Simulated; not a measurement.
# H4Gd2N2, PBE +U: a self-consistent calculation at fixed positions

Program: an electronic-structure code (development build), plane waves with its own PAW datasets. The cell is a known structure type with other elements put in, at an estimated volume. It was generated, and needn't be a real material.

## Input

Lengths are in Å, energies in eV and positions fractional. Keys for the starting density, mixing and convergence are left out.

```yaml
crystal:
  lattice:
    - [4.35597436, 0.0, 0.0]
    - [0.0, 3.70818205, 0.0]
    - [-0.5973265, 0.0, 5.8806035]
  atoms:
    - { symbol: H, position: [0.29, 0.04, 0.88] }
    - { symbol: H, position: [0.71, 0.54, 0.12] }
    - { symbol: H, position: [0.71, 0.96, 0.12] }
    - { symbol: H, position: [0.29, 0.46, 0.88] }
    - { symbol: Gd, position: [0.228, 0.25, 0.295] }
    - { symbol: Gd, position: [0.772, 0.75, 0.705] }
    - { symbol: "N", position: [0.289, 0.25, 0.778] }
    - { symbol: "N", position: [0.711, 0.75, 0.222] }
kpoints:
  mp_grid: { grid: [4, 5, 3], shift: [0.5, 0.0, 0.5] }
magnetization:
  spin_polarized: true
scf:
  occupations: { method: fermi_dirac }
hamiltonian:
  pseudopotentials: { kind: paw }
  xc: pbe
  hubbard:
    projectors: all-electron-ortho-atomic
    sites: [{ species: Gd, l: f, u_eff: 7.25 }]
basis:
  ecutwfc: 420
```

## Result

- Free energy: -19495.9470 eV per cell, -2436.9934 eV per atom (its zero depends on the PAW datasets)
- Energy extrapolated to zero smearing: -19495.8920 eV per cell
- Valence electrons: 50
- k-points at the start of the run: 18
- Spin: collinear
- Total spin moment of the cell: about 15.8 μB

Electrons near each atom are the smooth valence density's integral over a sphere (radii in Å: H 0.66, Gd 1.40, N 1.02). The spheres may overlap, only waves up to 11 Å⁻¹ are summed, and the values aren't ionic charges. The spin moments are the program's own, from other spheres that don't overlap.

| Atom | Electrons | Spin moment, μB |
|---|---|---|
| H 1 | 1.05 | 0.00 |
| H 2 | 1.05 | 0.00 |
| H 3 | 1.05 | 0.00 |
| H 4 | 1.05 | 0.00 |
| Gd 5 | 15.64 | 7.18 |
| Gd 6 | 15.64 | 7.18 |
| N 7 | 5.26 | 0.01 |
| N 8 | 5.26 | 0.01 |

Long-wave Fourier components of the smooth valence density, as its integral over the cell times exp(-iG·r), in electrons:

| h k l | d, Å | Re | Im |
|---|---|---|---|
| 0 0 1 | 5.881 | -4.48 | 0.00 |
| 1 0 0 | 4.334 | 0.93 | 0.00 |
| 1 0 -1 | 3.670 | 12.0 | 0.00 |
| 1 0 1 | 3.332 | -14.3 | 0.00 |
| 0 1 1 | 3.137 | -13.0 | 0.00 |
| 0 1 -1 | 3.137 | 13.0 | 0.00 |
| 0 0 2 | 2.940 | -23.3 | 0.00 |
| 1 1 0 | 2.817 | -26.2 | 0.00 |
| 1 -1 0 | 2.817 | 26.2 | 0.00 |
| 1 1 -1 | 2.609 | 7.55 | 0.00 |
| 1 -1 -1 | 2.609 | -7.55 | 0.00 |
| 1 0 -2 | 2.556 | -14.1 | 0.00 |
| 1 1 1 | 2.478 | -0.37 | 0.00 |
| 1 -1 1 | 2.478 | 0.37 | 0.00 |

This state isn't known to be the ground state.
